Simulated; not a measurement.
# Au2Lu2AgCd, RPBE: a self-consistent calculation at fixed positions

Program: an electronic-structure code (development build), plane waves with its own PAW datasets. The cell is a stack of two films. It was generated, and needn't be a real material.

## Input

Lengths are in Å, energies in eV and positions fractional. Keys for the starting density, mixing and convergence are left out.

```yaml
crystal:
  lattice:
    - [3.547426, -0.054043, -0.060772]
    - [-0.054043, 3.345851, -0.009521]
    - [-0.197358, -0.030919, 11.20123]
  atoms:
    - { symbol: Au, position: [0.237867, 0.911367, 0.084548] }
    - { symbol: Au, position: [0.231535, 0.920267, 0.409466] }
    - { symbol: Lu, position: [0.74053, 0.420266, 0.248261] }
    - { symbol: Lu, position: [0.738389, 0.398546, 0.584265] }
    - { symbol: Ag, position: [0.920785, 0.174811, 0.923385] }
    - { symbol: Cd, position: [0.412597, 0.687556, 0.782769] }
kpoints:
  mp_grid: { grid: [5, 5, 2], shift: [0.0, 0.5, 0.5] }
magnetization:
  spin_polarized: false
scf:
  occupations: { method: fermi_dirac }
  lower_state_search: "off"
hamiltonian:
  pseudopotentials: { kind: paw }
  xc: rpbe
basis:
  ecutwfc: 420
```

## Result

- Free energy: -71678.8713 eV per cell, -11946.4786 eV per atom (its zero depends on the PAW datasets)
- Energy extrapolated to zero smearing: -71678.8180 eV per cell
- Valence electrons: 127
- k-points at the start of the run: 25
- Spin: not polarised

Electrons near each atom are the smooth valence density's integral over a sphere (radii in Å: Au 1.40, Lu 1.40, Ag 1.40, Cd 1.40). The spheres may overlap, only waves up to 11 Å⁻¹ are summed, and the values aren't ionic charges.

| Atom | Electrons |
|---|---|
| Au 1 | 18.01 |
| Au 2 | 17.90 |
| Lu 3 | 22.82 |
| Lu 4 | 22.82 |
| Ag 5 | 18.26 |
| Cd 6 | 18.81 |

Long-wave Fourier components of the smooth valence density, as its integral over the cell times exp(-iG·r), in electrons:

| h k l | d, Å | Re | Im |
|---|---|---|---|
| 0 0 1 | 11.196 | 0.06 | -3.63 |
| 0 0 2 | 5.598 | -2.89 | 1.74 |
| 0 0 3 | 3.732 | -5.76 | 12.7 |
| 1 0 0 | 3.545 | -0.28 | 9.67 |
| 1 0 -1 | 3.414 | 8.96 | -4.12 |
| 1 0 1 | 3.346 | 8.82 | -18.9 |
| 0 1 0 | 3.345 | -7.71 | -5.35 |
| 0 1 -1 | 3.210 | 20.2 | 7.17 |
| 0 1 1 | 3.199 | 12.3 | -3.49 |
| 1 0 -2 | 3.043 | 4.95 | -15.7 |
| 1 0 2 | 2.949 | 31.3 | -3.18 |
| 0 1 -2 | 2.879 | 29.0 | -24.2 |
| 0 1 2 | 2.863 | 20.2 | 6.19 |
| 0 0 4 | 2.799 | -0.42 | -12.4 |

This state isn't known to be the ground state.
